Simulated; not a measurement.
# Sc8F24, r2SCAN: a self-consistent calculation at fixed positions

Program: an electronic-structure code (development build), plane waves with its own PAW datasets. The cell is strained, with displaced atoms. It was generated, and needn't be a real material.

## Input

Lengths are in Å, energies in eV and positions fractional. Keys for the starting density, mixing and convergence are left out.

```yaml
crystal:
  lattice:
    - [5.222025, 6.015835, 4.758744]
    - [-5.25357, 5.961084, 4.85932]
    - [-0.063189, -2.993954, 4.808694]
  atoms:
    - { symbol: Sc, position: [0.986879, 0.011672, 0.008307] }
    - { symbol: Sc, position: [0.989025, 0.510358, 0.50619] }
    - { symbol: Sc, position: [0.505701, 0.996171, 0.49873] }
    - { symbol: Sc, position: [0.484631, 0.483124, 0.990717] }
    - { symbol: Sc, position: [0.275547, 0.246349, 0.995644] }
    - { symbol: Sc, position: [0.238546, 0.754421, 0.50906] }
    - { symbol: Sc, position: [0.742836, 0.233118, 0.526649] }
    - { symbol: Sc, position: [0.745215, 0.750266, 0.001395] }
    - { symbol: F, position: [0.445429, 0.123759, 0.17908] }
    - { symbol: F, position: [0.435927, 0.627762, 0.674794] }
    - { symbol: F, position: [0.94137, 0.121597, 0.686267] }
    - { symbol: F, position: [0.948848, 0.616948, 0.180532] }
    - { symbol: F, position: [0.316332, 0.434735, 0.00602] }
    - { symbol: F, position: [0.309119, 0.932324, 0.506154] }
    - { symbol: F, position: [0.825317, 0.45966, 0.493266] }
    - { symbol: F, position: [0.804233, 0.94985, 0.982914] }
    - { symbol: F, position: [0.119906, 0.334439, 0.312442] }
    - { symbol: F, position: [0.114881, 0.802695, 0.806759] }
    - { symbol: F, position: [0.625988, 0.314109, 0.805667] }
    - { symbol: F, position: [0.617991, 0.806749, 0.328734] }
    - { symbol: F, position: [0.072101, 0.370107, 0.823951] }
    - { symbol: F, position: [0.079901, 0.860385, 0.320513] }
    - { symbol: F, position: [0.565646, 0.353998, 0.310263] }
    - { symbol: F, position: [0.565037, 0.866172, 0.832358] }
    - { symbol: F, position: [0.178959, 0.071953, 0.972808] }
    - { symbol: F, position: [0.199219, 0.573582, 0.516993] }
    - { symbol: F, position: [0.693741, 0.04776, 0.511628] }
    - { symbol: F, position: [0.688937, 0.553337, 0.003308] }
    - { symbol: F, position: [0.364537, 0.192856, 0.688188] }
    - { symbol: F, position: [0.374061, 0.691263, 0.176786] }
    - { symbol: F, position: [0.866619, 0.183792, 0.176202] }
    - { symbol: F, position: [0.877119, 0.689389, 0.691079] }
kpoints:
  mp_grid: { grid: [2, 2, 3], shift: [0.5, 0.0, 0.0] }
magnetization:
  spin_polarized: false
scf:
  occupations: { method: fermi_dirac, width: 0.0166 }
  lower_state_search: "off"
hamiltonian:
  pseudopotentials: { kind: paw }
  xc: r2scan
basis:
  ecutwfc: 500
```

## Result

- Free energy: -36620.9863 eV per cell, -1144.4058 eV per atom (its zero depends on the PAW datasets)
- Energy extrapolated to zero smearing: -36620.9863 eV per cell
- Valence electrons: 256
- k-points at the start of the run: 6
- Spin: not polarised

Electrons near each atom are the smooth valence density's integral over a sphere (radii in Å: Sc 1.40, F 0.96). The spheres may overlap, only waves up to 11 Å⁻¹ are summed, and the values aren't ionic charges.

| Atom | Electrons |
|---|---|
| Sc 1 | 10.02 |
| Sc 2 | 10.49 |
| Sc 3 | 9.80 |
| Sc 4 | 10.22 |
| Sc 5 | 10.23 |
| Sc 6 | 10.76 |
| Sc 7 | 9.97 |
| Sc 8 | 9.88 |
| F 9 | 6.80 |
| F 10 | 6.76 |
| F 11 | 6.78 |
| F 12 | 6.76 |
| F 13 | 6.87 |
| F 14 | 6.77 |
| F 15 | 6.81 |
| F 16 | 6.77 |
| F 17 | 6.75 |
| F 18 | 6.76 |
| F 19 | 6.81 |
| F 20 | 6.75 |
| F 21 | 6.75 |
| F 22 | 6.82 |
| F 23 | 6.76 |
| F 24 | 6.78 |
| F 25 | 6.75 |
| F 26 | 6.80 |
| F 27 | 6.79 |
| F 28 | 6.73 |
| F 29 | 6.78 |
| F 30 | 6.73 |
| F 31 | 6.77 |
| F 32 | 6.78 |

Long-wave Fourier components of the smooth valence density, as its integral over the cell times exp(-iG·r), in electrons:

| h k l | d, Å | Re | Im |
|---|---|---|---|
| 0 1 0 | 8.639 | 0.00 | 0.92 |
| 1 0 0 | 8.628 | -0.89 | -0.28 |
| 1 1 0 | 7.625 | -0.53 | 6.82 |
| 0 0 1 | 5.623 | 0.95 | 5.51 |
| 1 -1 0 | 5.237 | -2.57 | 0.67 |
| 0 1 1 | 4.909 | -0.06 | -4.92 |
| 1 0 1 | 4.822 | -1.82 | 2.23 |
| 1 1 1 | 4.808 | -0.73 | 2.48 |
| 1 0 -1 | 4.607 | -2.25 | -0.77 |
| 1 2 0 | 4.576 | 7.63 | -1.07 |
| 2 1 0 | 4.571 | 1.46 | -3.75 |
| 0 1 -1 | 4.538 | -1.42 | -8.19 |
| 0 2 0 | 4.320 | -1.81 | -2.77 |
| 2 0 0 | 4.314 | -0.53 | 1.25 |

This state isn't known to be the ground state.
